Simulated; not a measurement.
# Fe2Ti2, PBE with spin-orbit coupling: a self-consistent calculation at fixed positions

Program: an electronic-structure code (development build), plane waves with its own PAW datasets. The cell is a known structure type with other elements put in, at an estimated volume. It was generated, and needn't be a real material.

## Input

Lengths are in Å, energies in eV and positions fractional. Keys for the starting density, mixing and convergence are left out.

```yaml
crystal:
  lattice:
    - [2.950854, 0.0, 0.0]
    - [0.0, 2.950854, 0.0]
    - [0.0, 0.0, 5.901708]
  atoms:
    - { symbol: Fe, position: [0.0, 0.0, 0.0], spin: 2.53, spin_axis: [0.0, 0.0, 1.0] }
    - { symbol: Ti, position: [0.5, 0.5, 0.25] }
    - { symbol: Fe, position: [0.0, 0.0, 0.5], spin: 2.53, spin_axis: [1.0, 0.0, 0.0] }
    - { symbol: Ti, position: [0.5, 0.5, 0.75] }
kpoints:
  mp_grid: { grid: [6, 6, 3], shift: [0.5, 0.5, 0.5] }
magnetization:
  noncollinear: true
  spin_orbit: true
scf:
  occupations: { method: fermi_dirac, width: 0.0272 }
hamiltonian:
  pseudopotentials: { kind: paw_fr }
  xc: pbe
basis:
  ecutwfc: 420
```

## Result

The moments were held by a constraint that the input above leaves out: spin_locking {"lock_directions": true}.

- Free energy: -13962.5640 eV per cell, -3490.6410 eV per atom (its zero depends on the PAW datasets)
- Energy extrapolated to zero smearing: -13962.5637 eV per cell
- Valence electrons: 56
- k-points at the start of the run: 27
- Spin: spinor wavefunctions, with every site's spin moment under 0.01 μB

Electrons near each atom are the smooth valence density's integral over a sphere (radii in Å: Fe 1.40, Ti 1.40). The spheres may overlap, only waves up to 11 Å⁻¹ are summed, and the values aren't ionic charges.

| Atom | Electrons |
|---|---|
| Fe 1 | 16.05 |
| Ti 2 | 11.32 |
| Fe 3 | 16.05 |
| Ti 4 | 11.32 |

Long-wave Fourier components of the smooth valence density, as its integral over the cell times exp(-iG·r), in electrons:

| h k l | d, Å | Re | Im |
|---|---|---|---|
| 0 0 2 | 2.951 | 8.34 | 0.00 |
| 0 1 0 | 2.951 | 8.34 | 0.00 |
| 1 0 0 | 2.951 | 8.34 | 0.00 |
| 0 1 2 | 2.087 | 27.5 | 0.00 |
| 0 1 -2 | 2.087 | 27.5 | 0.00 |
| 1 0 2 | 2.087 | 27.5 | 0.00 |
| 1 0 -2 | 2.087 | 27.5 | 0.00 |
| 1 1 0 | 2.087 | 27.5 | 0.00 |
| 1 -1 0 | 2.087 | 27.5 | 0.00 |
| 1 1 2 | 1.704 | 6.33 | 0.00 |
| 1 1 -2 | 1.704 | 6.33 | 0.00 |
| 1 -1 2 | 1.704 | 6.33 | 0.00 |
| 1 -1 -2 | 1.704 | 6.33 | 0.00 |
| 0 0 4 | 1.475 | 17.2 | 0.00 |
